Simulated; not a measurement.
# Rb2Sb2Sn2, r2SCAN: a self-consistent calculation at fixed positions

Program: an electronic-structure code (development build), plane waves with its own PAW datasets. The cell is a known structure type with other elements put in, then strained and with its atoms displaced. It was generated, and needn't be a real material.

## Input

Lengths are in Å, energies in eV and positions fractional. Keys for the starting density, mixing and convergence are left out.

```yaml
crystal:
  lattice:
    - [4.309256, -0.018434, -0.010287]
    - [-2.170592, 3.749295, 0.023647]
    - [-0.032204, 0.066884, 13.593744]
  atoms:
    - { symbol: Rb, position: [0.303885, 0.7656, 0.014123] }
    - { symbol: Rb, position: [0.694224, 0.27164, 0.492862] }
    - { symbol: Sb, position: [0.306194, 0.696123, 0.669588] }
    - { symbol: Sb, position: [0.683043, 0.402621, 0.178667] }
    - { symbol: Sn, position: [0.028507, 0.978101, 0.28694] }
    - { symbol: Sn, position: [0.96392, 0.037028, 0.774883] }
kpoints:
  mp_grid: { grid: [5, 5, 2], shift: [0.5, 0.5, 0.5] }
magnetization:
  spin_polarized: false
scf:
  occupations: { method: fermi_dirac, width: 0.01 }
  lower_state_search: "off"
hamiltonian:
  pseudopotentials: { kind: paw }
  xc: r2scan
basis:
  ecutwfc: 500
```

## Result

- Free energy: -31633.1947 eV per cell, -5272.1991 eV per atom (its zero depends on the PAW datasets)
- Energy extrapolated to zero smearing: -31633.1947 eV per cell
- Valence electrons: 76
- k-points at the start of the run: 25
- Spin: not polarised

Electrons near each atom are the smooth valence density's integral over a sphere (radii in Å: Rb 1.40, Sb 1.40, Sn 1.40). The spheres may overlap, only waves up to 11 Å⁻¹ are summed, and the values aren't ionic charges.

| Atom | Electrons |
|---|---|
| Rb 1 | 7.50 |
| Rb 2 | 7.50 |
| Sb 3 | 13.21 |
| Sb 4 | 13.25 |
| Sn 5 | 12.26 |
| Sn 6 | 12.21 |

Long-wave Fourier components of the smooth valence density, as its integral over the cell times exp(-iG·r), in electrons:

| h k l | d, Å | Re | Im |
|---|---|---|---|
| 0 0 1 | 13.593 | -1.78 | -1.30 |
| 0 0 2 | 6.797 | -23.5 | -13.0 |
| 0 0 3 | 4.531 | 2.08 | -1.77 |
| 1 -1 0 | 3.748 | -2.04 | -3.52 |
| 0 1 0 | 3.740 | 6.70 | 2.95 |
| 1 0 0 | 3.720 | 7.45 | 0.17 |
| 1 -1 -1 | 3.621 | 23.6 | 2.27 |
| 0 1 1 | 3.615 | -11.8 | 6.78 |
| 1 -1 1 | 3.604 | -19.9 | -7.48 |
| 0 1 -1 | 3.597 | 8.69 | -2.37 |
| 1 0 1 | 3.589 | 12.2 | 0.88 |
| 1 0 -1 | 3.587 | -13.7 | -1.02 |
| 0 0 4 | 3.398 | 15.1 | 4.96 |
| 1 -1 -2 | 3.294 | -16.7 | -14.2 |

This state isn't known to be the ground state.
